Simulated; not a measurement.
# K4Zn2Pd8, PBE: a self-consistent calculation at fixed positions

Program: an electronic-structure code (development build), plane waves with its own PAW datasets. The cell is a known structure type with other elements put in, at an estimated volume. It was generated, and needn't be a real material.

## Input

Lengths are in Å, energies in eV and positions fractional. Keys for the starting density, mixing and convergence are left out.

```yaml
crystal:
  lattice:
    - [6.241512, 0.0, 0.0]
    - [0.0, 6.481637, 0.0]
    - [-2.574147, 0.0, 7.497113]
  atoms:
    - { symbol: K, position: [0.7809, 0.25, 0.5744] }
    - { symbol: K, position: [0.2191, 0.75, 0.4256] }
    - { symbol: K, position: [0.70439, 0.25, 0.044] }
    - { symbol: K, position: [0.29561, 0.75, 0.956] }
    - { symbol: Zn, position: [0.2816, 0.25, 0.2066] }
    - { symbol: Zn, position: [0.7184, 0.75, 0.7934] }
    - { symbol: Pd, position: [0.1073, 0.25, 0.9344] }
    - { symbol: Pd, position: [0.8927, 0.75, 0.0656] }
    - { symbol: Pd, position: [0.075, 0.25, 0.3635] }
    - { symbol: Pd, position: [0.925, 0.75, 0.6365] }
    - { symbol: Pd, position: [0.5012, 0.9982, 0.2667] }
    - { symbol: Pd, position: [0.4988, 0.4982, 0.7333] }
    - { symbol: Pd, position: [0.4988, 0.0018, 0.7333] }
    - { symbol: Pd, position: [0.5012, 0.5018, 0.2667] }
kpoints:
  mp_grid: { grid: [3, 3, 3], shift: [0.0, 0.0, 0.0] }
magnetization:
  spin_polarized: false
scf:
  occupations: { method: fermi_dirac }
  lower_state_search: "off"
hamiltonian:
  pseudopotentials: { kind: paw }
  xc: pbe
basis:
  ecutwfc: 420
```

## Result

- Free energy: -68559.0429 eV per cell, -4897.0745 eV per atom (its zero depends on the PAW datasets)
- Energy extrapolated to zero smearing: -68558.9911 eV per cell
- Valence electrons: 204
- k-points at the start of the run: 10
- Spin: not polarised

Electrons near each atom are the smooth valence density's integral over a sphere (radii in Å: K 1.40, Zn 1.40, Pd 1.40). The spheres may overlap, only waves up to 11 Å⁻¹ are summed, and the values aren't ionic charges.

| Atom | Electrons |
|---|---|
| K 1 | 7.99 |
| K 2 | 7.99 |
| K 3 | 8.02 |
| K 4 | 8.02 |
| Zn 5 | 13.32 |
| Zn 6 | 13.32 |
| Pd 7 | 17.32 |
| Pd 8 | 17.32 |
| Pd 9 | 17.35 |
| Pd 10 | 17.35 |
| Pd 11 | 17.37 |
| Pd 12 | 17.37 |
| Pd 13 | 17.37 |
| Pd 14 | 17.37 |

Long-wave Fourier components of the smooth valence density, as its integral over the cell times exp(-iG·r), in electrons:

| h k l | d, Å | Re | Im |
|---|---|---|---|
| 0 0 1 | 7.497 | 8.96 | 0.00 |
| 1 0 0 | 5.903 | -16.2 | 0.00 |
| 1 0 -1 | 5.607 | 28.5 | 0.00 |
| 0 1 1 | 4.903 | -27.6 | 0.00 |
| 0 1 -1 | 4.903 | 27.6 | 0.00 |
| 1 1 0 | 4.364 | -25.5 | 0.00 |
| 1 -1 0 | 4.364 | 25.5 | 0.00 |
| 1 1 -1 | 4.240 | -7.33 | 0.00 |
| 1 -1 -1 | 4.240 | 7.33 | 0.00 |
| 1 0 1 | 4.043 | -19.8 | 0.00 |
| 1 0 -2 | 3.766 | 35.1 | 0.00 |
| 0 0 2 | 3.749 | -37.2 | 0.00 |
| 1 1 1 | 3.431 | -15.9 | 0.00 |
| 1 -1 1 | 3.431 | 15.9 | 0.00 |

This state isn't known to be the ground state.
